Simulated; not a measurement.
# Y2Ge2Al2, PBEsol: a self-consistent calculation at fixed positions

Program: an electronic-structure code (development build), plane waves with its own PAW datasets. The cell is strained, with displaced atoms. It was generated, and needn't be a real material.

## Input

Lengths are in Å, energies in eV and positions fractional. Keys for the starting density, mixing and convergence are left out.

```yaml
crystal:
  lattice:
    - [4.038144, 0.016333, -0.076771]
    - [1.998022, -5.119854, -0.064832]
    - [0.109262, -0.029206, -5.532988]
  atoms:
    - { symbol: "Y", position: [0.293698, 0.416709, 0.755345] }
    - { symbol: "Y", position: [0.676168, 0.559989, 0.207783] }
    - { symbol: Ge, position: [0.624953, 0.763216, 0.768811] }
    - { symbol: Ge, position: [0.34502, 0.203973, 0.257892] }
    - { symbol: Al, position: [0.995727, 0.946639, 0.01257] }
    - { symbol: Al, position: [0.869121, 0.00591, 0.519101] }
kpoints:
  mp_grid: { grid: [5, 4, 3], shift: [0.5, 0.5, 0.5] }
magnetization:
  spin_polarized: false
scf:
  occupations: { method: gaussian, width: 0.0502 }
  lower_state_search: "off"
hamiltonian:
  pseudopotentials: { kind: paw }
  xc: pbesol
basis:
  ecutwfc: 420
```

## Result

- Free energy: -17148.7430 eV per cell, -2858.1238 eV per atom (its zero depends on the PAW datasets)
- Energy extrapolated to zero smearing: -17148.7419 eV per cell
- Valence electrons: 56
- k-points at the start of the run: 30
- Spin: not polarised

Electrons near each atom are the smooth valence density's integral over a sphere (radii in Å: Y 1.40, Ge 1.40, Al 1.40). The spheres may overlap, only waves up to 11 Å⁻¹ are summed, and the values aren't ionic charges.

| Atom | Electrons |
|---|---|
| Y 1 | 9.10 |
| Y 2 | 9.12 |
| Ge 3 | 13.42 |
| Ge 4 | 13.22 |
| Al 5 | 2.20 |
| Al 6 | 2.25 |

Long-wave Fourier components of the smooth valence density, as its integral over the cell times exp(-iG·r), in electrons:

| h k l | d, Å | Re | Im |
|---|---|---|---|
| 0 0 1 | 5.530 | 3.40 | 0.30 |
| 0 1 0 | 5.128 | -7.00 | -0.10 |
| 0 1 1 | 3.780 | -17.5 | 0.80 |
| 1 0 0 | 3.766 | -16.8 | -0.92 |
| 1 1 0 | 3.745 | -18.0 | -2.78 |
| 0 1 -1 | 3.740 | 13.5 | 4.66 |
| 1 0 1 | 3.161 | -6.29 | 1.39 |
| 1 1 1 | 3.160 | -1.47 | -2.30 |
| 1 0 -1 | 3.067 | 4.30 | 2.45 |
| 1 1 -1 | 3.045 | 0.84 | -2.46 |
| 0 0 2 | 2.765 | -26.4 | 0.87 |
| 1 -1 0 | 2.619 | 18.1 | 0.14 |
| 1 2 0 | 2.598 | 9.90 | 2.96 |
| 0 2 0 | 2.564 | -10.6 | -2.49 |

This state isn't known to be the ground state.
